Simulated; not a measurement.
# Se4Mo2, PBE with spin-orbit coupling: a self-consistent calculation at fixed positions

Program: an electronic-structure code (development build), plane waves with its own PAW datasets. The cell is strained, with displaced atoms. It was generated, and needn't be a real material.

## Input

Lengths are in Å, energies in eV and positions fractional. Keys for the starting density, mixing and convergence are left out.

```yaml
crystal:
  lattice:
    - [1.698723, 3.005024, 0.034305]
    - [-1.546863, 2.917348, 0.022833]
    - [0.04501, 0.129426, 12.904588]
  atoms:
    - { symbol: Se, position: [0.349805, 0.280057, 0.621271] }
    - { symbol: Se, position: [0.694168, 0.623215, 0.11318] }
    - { symbol: Se, position: [0.378617, 0.353118, 0.880415] }
    - { symbol: Se, position: [0.714498, 0.62741, 0.364077] }
    - { symbol: Mo, position: [0.381453, 0.301095, 0.232476], spin: 2, spin_axis: [0.00349, 0.01003, 0.99994] }
    - { symbol: Mo, position: [0.598681, 0.712656, 0.736274], spin: 2, spin_axis: [0.00349, 0.01003, 0.99994] }
kpoints:
  mp_grid: { grid: [6, 6, 2], shift: [0.0, 0.5, 0.0] }
magnetization:
  noncollinear: true
  spin_orbit: true
scf:
  occupations: { method: fermi_dirac }
hamiltonian:
  pseudopotentials: { kind: paw_fr }
  xc: pbe
basis:
  ecutwfc: 420
```

## Result

- Free energy: -31793.4873 eV per cell, -5298.9146 eV per atom (its zero depends on the PAW datasets)
- Energy extrapolated to zero smearing: -31793.4813 eV per cell
- Valence electrons: 92
- k-points at the start of the run: 72
- Spin: spinor wavefunctions, with every site's spin moment under 0.01 μB

Electrons near each atom are the smooth valence density's integral over a sphere (radii in Å: Se 1.40, Mo 1.40). The spheres may overlap, only waves up to 11 Å⁻¹ are summed, and the values aren't ionic charges.

| Atom | Electrons |
|---|---|
| Se 1 | 15.47 |
| Se 2 | 15.29 |
| Se 3 | 15.00 |
| Se 4 | 15.11 |
| Mo 5 | 12.86 |
| Mo 6 | 12.96 |

Long-wave Fourier components of the smooth valence density, as its integral over the cell times exp(-iG·r), in electrons:

| h k l | d, Å | Re | Im |
|---|---|---|---|
| 0 0 1 | 12.902 | 2.00 | -0.49 |
| 0 0 2 | 6.451 | -21.9 | -4.70 |
| 0 0 3 | 4.301 | 3.56 | 1.58 |
| 0 0 4 | 3.226 | -29.1 | 0.40 |
| 1 1 0 | 2.958 | -25.0 | -0.42 |
| 1 0 0 | 2.908 | -31.6 | 3.68 |
| 1 1 1 | 2.895 | -7.22 | 3.55 |
| 1 1 -1 | 2.871 | 16.7 | 0.31 |
| 1 0 1 | 2.846 | 13.5 | -5.19 |
| 1 0 -1 | 2.828 | -18.2 | 6.60 |
| 0 1 0 | 2.782 | -26.7 | -3.58 |
| 0 1 1 | 2.722 | 5.32 | 5.79 |
| 0 1 -1 | 2.718 | -13.4 | -4.56 |
| 1 1 2 | 2.708 | 1.87 | 6.51 |

This state isn't known to be the ground state.
